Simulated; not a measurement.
# Pd4Pb2Tl2, PBE: a self-consistent calculation at fixed positions

Program: an electronic-structure code (development build), plane waves with its own PAW datasets. The cell is a known structure type with other elements put in, then strained and with its atoms displaced. It was generated, and needn't be a real material.

## Input

Lengths are in Å, energies in eV and positions fractional. Keys for the starting density, mixing and convergence are left out.

```yaml
crystal:
  lattice:
    - [3.499217, 4.245261, -0.002804]
    - [3.492232, -4.239488, -0.000573]
    - [-1.700579, -4.5e-05, -5.179251]
  atoms:
    - { symbol: Pd, position: [0.953164, 0.945344, 0.454361] }
    - { symbol: Pd, position: [0.548332, 0.563905, 0.469456] }
    - { symbol: Pd, position: [0.171531, 0.65363, 0.118461] }
    - { symbol: Pd, position: [0.674779, 0.17109, 0.134112] }
    - { symbol: Pb, position: [0.100862, 0.10425, 0.996] }
    - { symbol: Pb, position: [0.648732, 0.646384, 0.052086] }
    - { symbol: Tl, position: [0.480819, 0.096699, 0.583051] }
    - { symbol: Tl, position: [0.056855, 0.526236, 0.579638] }
kpoints:
  mp_grid: { grid: [4, 4, 4], shift: [0.0, 0.5, 0.0] }
magnetization:
  spin_polarized: false
scf:
  occupations: { method: fermi_dirac }
  lower_state_search: "off"
hamiltonian:
  pseudopotentials: { kind: paw }
  xc: pbe
basis:
  ecutwfc: 420
```

## Result

- Free energy: -74592.5976 eV per cell, -9324.0747 eV per atom (its zero depends on the PAW datasets)
- Energy extrapolated to zero smearing: -74592.5368 eV per cell
- Valence electrons: 126
- k-points at the start of the run: 32
- Spin: not polarised

Electrons near each atom are the smooth valence density's integral over a sphere (radii in Å: Pd 1.40, Pb 1.40, Tl 1.40). The spheres may overlap, only waves up to 11 Å⁻¹ are summed, and the values aren't ionic charges.

| Atom | Electrons |
|---|---|
| Pd 1 | 17.53 |
| Pd 2 | 17.45 |
| Pd 3 | 17.41 |
| Pd 4 | 17.40 |
| Pb 5 | 12.11 |
| Pb 6 | 12.30 |
| Tl 7 | 11.37 |
| Tl 8 | 11.42 |

Long-wave Fourier components of the smooth valence density, as its integral over the cell times exp(-iG·r), in electrons:

| h k l | d, Å | Re | Im |
|---|---|---|---|
| 1 0 0 | 5.235 | 2.07 | 6.77 |
| 0 1 0 | 5.226 | -0.78 | 8.24 |
| 0 0 1 | 5.180 | -4.75 | -22.5 |
| 1 -1 0 | 4.242 | 3.87 | -1.66 |
| 1 0 -1 | 4.238 | -4.09 | -4.20 |
| 0 1 -1 | 4.235 | -3.46 | -5.86 |
| 1 1 0 | 3.322 | 19.1 | 12.4 |
| 1 1 -1 | 3.303 | -8.26 | 13.7 |
| 1 0 1 | 3.300 | 9.64 | -2.82 |
| 0 1 1 | 3.297 | 6.34 | -4.23 |
| 1 -1 1 | 3.283 | -11.3 | 6.79 |
| 1 -1 -1 | 3.281 | -17.3 | 0.78 |
| 2 0 0 | 2.618 | 15.4 | -31.8 |
| 0 2 0 | 2.613 | 13.4 | -38.8 |

This state isn't known to be the ground state.
